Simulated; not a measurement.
# Ta2O7K2Sr, a composed functional: a self-consistent calculation at fixed positions

Program: an electronic-structure code (development build), plane waves with its own PAW datasets. The cell is a slab in vacuum. It was generated, and needn't be a real material.

## Input

Lengths are in Å, energies in eV and positions fractional. Keys for the starting density, mixing and convergence are left out.

```yaml
crystal:
  lattice:
    - [3.913884, 0.0, 0.0]
    - [-0.066756, 4.022752, 0.0]
    - [0.0, 0.0, 23.900672]
  atoms:
    - { symbol: Ta, position: [0.536509, 0.517808, 0.045636] }
    - { symbol: Ta, position: [0.982076, 0.962764, 0.329096] }
    - { symbol: O, position: [0.992307, 0.984915, 0.254304] }
    - { symbol: O, position: [0.518359, 0.509422, 0.123896] }
    - { symbol: O, position: [0.975989, 0.963582, 0.41675] }
    - { symbol: O, position: [0.477224, 0.971399, 0.339185] }
    - { symbol: O, position: [0.986156, 0.462036, 0.335937] }
    - { symbol: O, position: [0.039897, 0.541477, 0.042167] }
    - { symbol: O, position: [0.525284, 0.020142, 0.039675] }
    - { symbol: K, position: [0.495372, 0.476113, 0.241802] }
    - { symbol: K, position: [0.020117, 0.016315, 0.135981] }
    - { symbol: Sr, position: [0.4515, 0.457379, 0.417] }
kpoints:
  mp_grid: { grid: [5, 5, 1], shift: [0.5, 0.0, 0.0] }
magnetization:
  spin_polarized: false
scf:
  occupations: { method: fermi_dirac }
  lower_state_search: "off"
hamiltonian:
  pseudopotentials: { kind: paw }
  xc: { exchange: r2scan, correlation: pbesol }
basis:
  ecutwfc: 500
```

## Result

- Free energy: -30571.3771 eV per cell, -2547.6148 eV per atom (its zero depends on the PAW datasets)
- Energy extrapolated to zero smearing: -30571.3771 eV per cell
- Valence electrons: 96
- k-points at the start of the run: 13
- Spin: not polarised

Electrons near each atom are the smooth valence density's integral over a sphere (radii in Å: Ta 1.40, O 0.95, K 1.40, Sr 1.40). The spheres may overlap, only waves up to 11 Å⁻¹ are summed, and the values aren't ionic charges.

| Atom | Electrons |
|---|---|
| Ta 1 | 11.75 |
| Ta 2 | 12.13 |
| O 3 | 5.83 |
| O 4 | 5.73 |
| O 5 | 5.68 |
| O 6 | 5.88 |
| O 7 | 5.84 |
| O 8 | 5.83 |
| O 9 | 5.78 |
| K 10 | 7.87 |
| K 11 | 7.86 |
| Sr 12 | 7.98 |

Long-wave Fourier components of the smooth valence density, as the integral over the cell of the density times exp(-iG·r), in electrons:

| h k l | d, Å | Re | Im |
|---|---|---|---|
| 0 0 1 | 23.901 | 8.20 | -61.9 |
| 0 0 2 | 11.950 | 0.70 | 6.68 |
| 0 0 3 | 7.967 | 27.4 | -26.4 |
| 0 0 4 | 5.975 | -7.50 | -23.5 |
| 0 0 5 | 4.780 | -0.65 | -10.9 |
| 0 1 0 | 4.023 | -0.28 | 2.09 |
| 0 0 6 | 3.983 | -2.97 | -8.93 |
| 0 1 1 | 3.967 | -10.2 | -3.69 |
| 0 1 -1 | 3.967 | -12.1 | 5.29 |
| 1 0 0 | 3.913 | -0.06 | 0.89 |
| 1 0 1 | 3.862 | -10.8 | -3.10 |
| 1 0 -1 | 3.862 | -11.5 | 6.60 |
| 0 1 2 | 3.812 | -11.3 | 11.5 |
| 0 1 -2 | 3.812 | -10.1 | -9.91 |

This state isn't known to be the ground state.
